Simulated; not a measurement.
# PdGa4H4Sr2, PBE +U: a self-consistent calculation at fixed positions

Program: an electronic-structure code (development build), plane waves with its own PAW datasets. The cell is a stack of two films. It was generated, and needn't be a real material.

## Input

Lengths are in Å, energies in eV and positions fractional. Keys for the starting density, mixing and convergence are left out.

```yaml
crystal:
  lattice:
    - [3.609719, 0.046146, 0.031921]
    - [1.844821, 3.124405, 0.019057]
    - [0.146059, 0.016361, 16.632675]
  atoms:
    - { symbol: Pd, position: [0.321871, 0.844204, 0.043933] }
    - { symbol: Ga, position: [0.226379, 0.748531, 0.43463] }
    - { symbol: Ga, position: [0.299482, 0.800084, 0.882223] }
    - { symbol: Ga, position: [0.640084, 0.145928, 0.484156] }
    - { symbol: Ga, position: [0.625616, 0.182103, 0.930548] }
    - { symbol: H, position: [0.250733, 0.861836, 0.289792] }
    - { symbol: H, position: [0.214838, 0.867558, 0.71965] }
    - { symbol: H, position: [0.616697, 0.116569, 0.174861] }
    - { symbol: H, position: [0.613385, 0.098009, 0.626476] }
    - { symbol: Sr, position: [0.848062, 0.598232, 0.248846] }
    - { symbol: Sr, position: [0.974612, 0.427145, 0.684179] }
kpoints:
  mp_grid: { grid: [6, 6, 1], shift: [0.5, 0.5, 0.5] }
magnetization:
  spin_polarized: true
scf:
  occupations: { method: fermi_dirac, width: 0.1075 }
hamiltonian:
  pseudopotentials: { kind: paw }
  xc: pbe
  hubbard:
    projectors: all-electron-ortho-atomic
    sites: [{ species: Pd, l: d, u_eff: 0.99 }]
basis:
  ecutwfc: 420
```

## Result

- Free energy: -29251.4885 eV per cell, -2659.2262 eV per atom (its zero depends on the PAW datasets)
- Energy extrapolated to zero smearing: -29251.4192 eV per cell
- Valence electrons: 94
- k-points at the start of the run: 18
- Spin: collinear, with every site's spin moment under 0.01 μB

Electrons near each atom are the smooth valence density's integral over a sphere (radii in Å: Pd 1.40, Ga 1.40, H 0.66, Sr 1.40). The spheres may overlap, only waves up to 11 Å⁻¹ are summed, and the values aren't ionic charges.

| Atom | Electrons |
|---|---|
| Pd 1 | 17.00 |
| Ga 2 | 12.66 |
| Ga 3 | 12.50 |
| Ga 4 | 12.63 |
| Ga 5 | 12.53 |
| H 6 | 0.72 |
| H 7 | 0.73 |
| H 8 | 0.65 |
| H 9 | 0.68 |
| Sr 10 | 8.23 |
| Sr 11 | 8.24 |

Eigenvalues of the Hubbard occupation matrices (spin up; spin down):

- Pd 1 4d: 0.91 0.93 0.94 0.98 0.98; 0.91 0.93 0.94 0.98 0.98

Long-wave Fourier components of the smooth valence density, as its integral over the cell times exp(-iG·r), in electrons:

| h k l | d, Å | Re | Im |
|---|---|---|---|
| 0 0 1 | 16.631 | 9.16 | 1.85 |
| 0 0 2 | 8.315 | 26.7 | 15.8 |
| 0 0 3 | 5.544 | -0.10 | 0.23 |
| 0 0 4 | 4.158 | 9.02 | 21.6 |
| 0 0 5 | 3.326 | -20.0 | -30.5 |
| 1 1 0 | 3.154 | 20.8 | -0.45 |
| 1 1 1 | 3.108 | 4.84 | -13.4 |
| 0 1 0 | 3.101 | 12.9 | 13.1 |
| 1 1 -1 | 3.090 | 5.52 | -17.2 |
| 1 0 0 | 3.085 | -12.4 | -10.8 |
| 0 1 1 | 3.049 | 15.3 | 8.92 |
| 0 1 -1 | 3.047 | -0.03 | 6.65 |
| 1 0 1 | 3.041 | -9.47 | -10.9 |
| 1 0 -1 | 3.025 | -10.6 | -8.08 |

This state isn't known to be the ground state.
